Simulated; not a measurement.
# Pb2Pd4Gd4, PBE: a self-consistent calculation at fixed positions

Program: an electronic-structure code (development build), plane waves with its own PAW datasets. The cell is strained, with displaced atoms. It was generated, and needn't be a real material.

## Input

Lengths are in Å, energies in eV and positions fractional. Keys for the starting density, mixing and convergence are left out.

```yaml
crystal:
  lattice:
    - [7.888707, 0.043177, 0.112589]
    - [0.043177, 7.825429, 0.068129]
    - [0.053824, 0.03257, 3.762947]
  atoms:
    - { symbol: Pb, position: [0.00112, 0.993112, 0.968626] }
    - { symbol: Pb, position: [0.485719, 0.489007, 0.059302] }
    - { symbol: Pd, position: [0.363259, 0.850853, 0.005049] }
    - { symbol: Pd, position: [0.141525, 0.365234, 0.987774] }
    - { symbol: Pd, position: [0.620248, 0.117456, 0.000853] }
    - { symbol: Pd, position: [0.872114, 0.613469, 0.965047] }
    - { symbol: Gd, position: [0.171158, 0.675132, 0.460595] }
    - { symbol: Gd, position: [0.315302, 0.175491, 0.485478] }
    - { symbol: Gd, position: [0.807652, 0.307914, 0.508395] }
    - { symbol: Gd, position: [0.676209, 0.808992, 0.511672] }
kpoints:
  mp_grid: { grid: [3, 3, 5], shift: [0.0, 0.0, 0.0] }
magnetization:
  spin_polarized: false
scf:
  occupations: { method: fermi_dirac }
  lower_state_search: "off"
hamiltonian:
  pseudopotentials: { kind: paw }
  xc: pbe
basis:
  ecutwfc: 420
```

## Result

- Free energy: -89012.5370 eV per cell, -8901.2537 eV per atom (its zero depends on the PAW datasets)
- Energy extrapolated to zero smearing: -89010.8313 eV per cell
- Valence electrons: 172
- k-points at the start of the run: 23
- Spin: not polarised

Electrons near each atom are the smooth valence density's integral over a sphere (radii in Å: Pb 1.40, Pd 1.40, Gd 1.40). The spheres may overlap, only waves up to 11 Å⁻¹ are summed, and the values aren't ionic charges.

| Atom | Electrons |
|---|---|
| Pb 1 | 12.08 |
| Pb 2 | 12.11 |
| Pd 3 | 17.34 |
| Pd 4 | 17.35 |
| Pd 5 | 17.32 |
| Pd 6 | 17.31 |
| Gd 7 | 15.93 |
| Gd 8 | 15.92 |
| Gd 9 | 15.87 |
| Gd 10 | 15.87 |

Long-wave Fourier components of the smooth valence density, as its integral over the cell times exp(-iG·r), in electrons:

| h k l | d, Å | Re | Im |
|---|---|---|---|
| 1 0 0 | 7.886 | -1.17 | -2.85 |
| 0 1 0 | 7.824 | -1.38 | 0.26 |
| 1 1 0 | 5.584 | -16.6 | 1.95 |
| 1 -1 0 | 5.525 | -17.3 | 0.14 |
| 2 0 0 | 3.943 | -18.8 | -1.36 |
| 0 2 0 | 3.912 | -17.7 | -1.91 |
| 0 0 1 | 3.761 | 22.4 | -0.67 |
| 2 1 0 | 3.536 | -2.66 | -0.37 |
| 1 2 0 | 3.519 | 8.30 | 0.60 |
| 2 -1 0 | 3.506 | 5.91 | -5.41 |
| 1 -2 0 | 3.490 | -3.70 | 3.52 |
| 1 0 1 | 3.433 | -6.83 | 3.29 |
| 0 1 1 | 3.413 | -0.32 | 3.05 |
| 0 1 -1 | 3.368 | -0.89 | -2.11 |

This state isn't known to be the ground state.
